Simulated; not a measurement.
# O6Pb2TeMg, r2SCAN: a self-consistent calculation at fixed positions

Program: an electronic-structure code (development build), plane waves with its own PAW datasets. The cell is strained, with displaced atoms. It was generated, and needn't be a real material.

## Input

Lengths are in Å, energies in eV and positions fractional. Keys for the starting density, mixing and convergence are left out.

```yaml
crystal:
  lattice:
    - [0.025477, 4.079761, 4.028723]
    - [4.040089, 0.029938, 4.024263]
    - [4.021784, 4.056994, 0.048244]
  atoms:
    - { symbol: O, position: [0.739415, 0.283463, 0.240077] }
    - { symbol: O, position: [0.279587, 0.751782, 0.243411] }
    - { symbol: O, position: [0.267396, 0.73671, 0.724409] }
    - { symbol: O, position: [0.732024, 0.271583, 0.732225] }
    - { symbol: O, position: [0.277496, 0.275282, 0.71037] }
    - { symbol: O, position: [0.737093, 0.722153, 0.272856] }
    - { symbol: Pb, position: [0.246597, 0.24653, 0.262257] }
    - { symbol: Pb, position: [0.741818, 0.748079, 0.768514] }
    - { symbol: Te, position: [0.485441, 0.515147, 0.503133] }
    - { symbol: Mg, position: [0.009753, 0.971326, 0.003673] }
kpoints:
  mp_grid: { grid: [4, 4, 4], shift: [0.0, 0.5, 0.5] }
magnetization:
  spin_polarized: false
scf:
  occupations: { method: fermi_dirac }
  lower_state_search: "off"
hamiltonian:
  pseudopotentials: { kind: paw }
  xc: r2scan
basis:
  ecutwfc: 500
```

## Result

- Free energy: -36174.0676 eV per cell, -3617.4068 eV per atom (its zero depends on the PAW datasets)
- Energy extrapolated to zero smearing: -36174.0676 eV per cell
- Valence electrons: 90
- k-points at the start of the run: 32
- Spin: not polarised

Electrons near each atom are the smooth valence density's integral over a sphere (radii in Å: O 0.95, Pb 1.40, Te 1.40, Mg 1.40). The spheres may overlap, only waves up to 11 Å⁻¹ are summed, and the values aren't ionic charges.

| Atom | Electrons |
|---|---|
| O 1 | 5.72 |
| O 2 | 5.81 |
| O 3 | 5.90 |
| O 4 | 5.76 |
| O 5 | 5.85 |
| O 6 | 5.84 |
| Pb 7 | 11.74 |
| Pb 8 | 11.75 |
| Te 9 | 16.05 |
| Mg 10 | 9.25 |

Long-wave Fourier components of the smooth valence density, as the integral over the cell of the density times exp(-iG·r), in electrons:

| h k l | d, Å | Re | Im |
|---|---|---|---|
| 1 1 1 | 4.687 | -7.62 | 1.04 |
| 1 0 0 | 4.647 | -8.01 | -1.36 |
| 0 1 0 | 4.641 | -7.83 | 2.68 |
| 0 0 1 | 4.612 | -6.40 | -0.25 |
| 1 0 1 | 4.053 | 10.7 | 1.86 |
| 0 1 1 | 4.018 | 10.7 | 1.60 |
| 1 1 0 | 4.002 | 10.9 | -1.71 |
| 2 1 1 | 2.866 | 21.6 | 1.65 |
| 1 1 2 | 2.856 | 21.0 | -2.82 |
| 1 -1 0 | 2.851 | 21.0 | -0.91 |
| 1 2 1 | 2.851 | 21.1 | -0.33 |
| 0 1 -1 | 2.829 | 21.1 | 2.46 |
| 1 0 -1 | 2.820 | 21.1 | 3.51 |
| 2 1 2 | 2.452 | 0.57 | -0.31 |

This state isn't known to be the ground state.
